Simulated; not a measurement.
# Sr2RuO6W, PBE +U: a self-consistent calculation at fixed positions

Program: an electronic-structure code (development build), plane waves with its own PAW datasets. The cell is a known structure type with other elements put in, at an estimated volume. It was generated, and needn't be a real material.

## Input

Lengths are in Å, energies in eV and positions fractional. Keys for the starting density, mixing and convergence are left out.

```yaml
crystal:
  lattice:
    - [0.0, 3.96413484, 3.96413484]
    - [3.96413484, 0.0, 3.96413484]
    - [3.96413484, 3.96413484, 0.0]
  atoms:
    - { symbol: Sr, position: [0.25, 0.25, 0.25] }
    - { symbol: Sr, position: [0.75, 0.75, 0.75] }
    - { symbol: Ru, position: [0.0, 0.0, 0.0] }
    - { symbol: O, position: [0.7375, 0.2625, 0.2625] }
    - { symbol: O, position: [0.2625, 0.7375, 0.2625] }
    - { symbol: O, position: [0.2625, 0.7375, 0.7375] }
    - { symbol: O, position: [0.7375, 0.2625, 0.7375] }
    - { symbol: O, position: [0.2625, 0.2625, 0.7375] }
    - { symbol: O, position: [0.7375, 0.7375, 0.2625] }
    - { symbol: W, position: [0.5, 0.5, 0.5] }
kpoints:
  mp_grid: { grid: [4, 4, 4], shift: [0.0, 0.0, 0.0] }
magnetization:
  spin_polarized: true
scf:
  occupations: { method: fermi_dirac, width: 0.1312 }
hamiltonian:
  pseudopotentials: { kind: paw }
  xc: pbe
  hubbard:
    projectors: all-electron-ortho-atomic
    sites:
      - { species: Ru, l: d, u_eff: 4.0 }
      - { species: W, l: d, u_eff: 0.65 }
      - { species: O, l: p, u_eff: 0.0 }
    v: [{ species: [Ru, O], l: [d, p], v: 1.05, r_cut: 2.497 }]
basis:
  ecutwfc: 420
```

## Result

- Free energy: -26761.3079 eV per cell, -2676.1308 eV per atom (its zero depends on the PAW datasets)
- Energy extrapolated to zero smearing: -26761.3075 eV per cell
- Valence electrons: 86
- k-points at the start of the run: 8
- Spin: collinear, with every site's spin moment under 0.01 μB

Electrons near each atom are the smooth valence density's integral over a sphere (radii in Å: Sr 1.40, Ru 1.40, O 0.95, W 1.40). The spheres may overlap, only waves up to 11 Å⁻¹ are summed, and the values aren't ionic charges.

| Atom | Electrons |
|---|---|
| Sr 1 | 8.01 |
| Sr 2 | 8.01 |
| Ru 3 | 15.43 |
| O 4 | 5.80 |
| O 5 | 5.80 |
| O 6 | 5.80 |
| O 7 | 5.80 |
| O 8 | 5.80 |
| O 9 | 5.80 |
| W 10 | 13.98 |

Long-wave Fourier components of the smooth valence density, as its integral over the cell times exp(-iG·r), in electrons:

| h k l | d, Å | Re | Im |
|---|---|---|---|
| 0 1 1 | 3.964 | 19.2 | 0.00 |
| 1 0 1 | 3.964 | 19.2 | 0.00 |
| 1 1 0 | 3.964 | 19.2 | 0.00 |
| 1 2 1 | 2.803 | 15.7 | 0.00 |
| 2 1 1 | 2.803 | 15.7 | 0.00 |
| 0 1 -1 | 2.803 | 15.7 | 0.00 |
| 1 0 -1 | 2.803 | 15.7 | 0.00 |
| 1 1 2 | 2.803 | 15.7 | 0.00 |
| 1 -1 0 | 2.803 | 15.7 | 0.00 |
| 0 1 2 | 2.390 | 2.85 | 0.00 |
| 0 2 1 | 2.390 | 2.85 | 0.00 |
| 1 0 2 | 2.390 | 2.85 | 0.00 |
| 1 1 -1 | 2.390 | 2.85 | 0.00 |
| 1 2 0 | 2.390 | 2.85 | 0.00 |

This state isn't known to be the ground state.
